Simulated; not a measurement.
# Ni2Se2Hg, BLYP with spin-orbit coupling: a self-consistent calculation at fixed positions

Program: an electronic-structure code (development build), plane waves with its own PAW datasets. The cell is a known structure type with other elements put in, then strained and with its atoms displaced. It was generated, and needn't be a real material.

## Input

Lengths are in Å, energies in eV and positions fractional. Keys for the starting density, mixing and convergence are left out.

```yaml
crystal:
  lattice:
    - [0.028263, 3.913944, -0.002174]
    - [4.030408, 0.028263, -0.040115]
    - [2.096881, 1.974764, -6.672828]
  atoms:
    - { symbol: Ni, position: [0.757849, 0.234029, 0.508109] }
    - { symbol: Ni, position: [0.256174, 0.775025, 0.4922] }
    - { symbol: Se, position: [0.333744, 0.345594, 0.262679] }
    - { symbol: Se, position: [0.636941, 0.645573, 0.720811] }
    - { symbol: Hg, position: [0.990308, 0.028657, 0.989265] }
kpoints:
  mp_grid: { grid: [5, 5, 3], shift: [0.0, 0.5, 0.0] }
magnetization:
  noncollinear: true
  spin_orbit: true
scf:
  occupations: { method: fermi_dirac }
hamiltonian:
  pseudopotentials: { kind: paw_fr }
  xc: blyp
basis:
  ecutwfc: 420
```

## Result

- Free energy: -36540.1683 eV per cell, -7308.0337 eV per atom (its zero depends on the PAW datasets)
- Energy extrapolated to zero smearing: -36540.0676 eV per cell
- Valence electrons: 88
- k-points at the start of the run: 38
- Spin: spinor wavefunctions, with every site's spin moment under 0.01 μB

Electrons near each atom are the smooth valence density's integral over a sphere (radii in Å: Ni 1.38, Se 1.40, Hg 1.40). The spheres may overlap, only waves up to 11 Å⁻¹ are summed, and the values aren't ionic charges.

| Atom | Electrons |
|---|---|
| Ni 1 | 17.48 |
| Ni 2 | 17.48 |
| Se 3 | 14.94 |
| Se 4 | 15.01 |
| Hg 5 | 18.49 |

Long-wave Fourier components of the smooth valence density, as its integral over the cell times exp(-iG·r), in electrons:

| h k l | d, Å | Re | Im |
|---|---|---|---|
| 0 0 1 | 6.651 | -19.5 | 1.04 |
| 0 1 1 | 3.878 | -5.58 | -3.03 |
| 0 1 0 | 3.835 | 3.89 | -3.16 |
| 1 0 1 | 3.755 | -4.90 | -0.62 |
| 1 0 0 | 3.754 | 0.63 | -0.42 |
| 0 0 2 | 3.325 | 19.6 | -0.55 |
| 0 1 2 | 3.012 | 30.2 | 1.63 |
| 0 1 -1 | 2.953 | 26.0 | -3.34 |
| 1 0 2 | 2.935 | 31.1 | 5.47 |
| 1 0 -1 | 2.933 | 32.4 | 0.63 |
| 1 1 1 | 2.828 | 5.81 | 4.83 |
| 1 -1 0 | 2.788 | 6.06 | 4.54 |
| 1 1 2 | 2.616 | 37.4 | -1.47 |
| 1 1 0 | 2.588 | 29.5 | -3.89 |

This state isn't known to be the ground state.
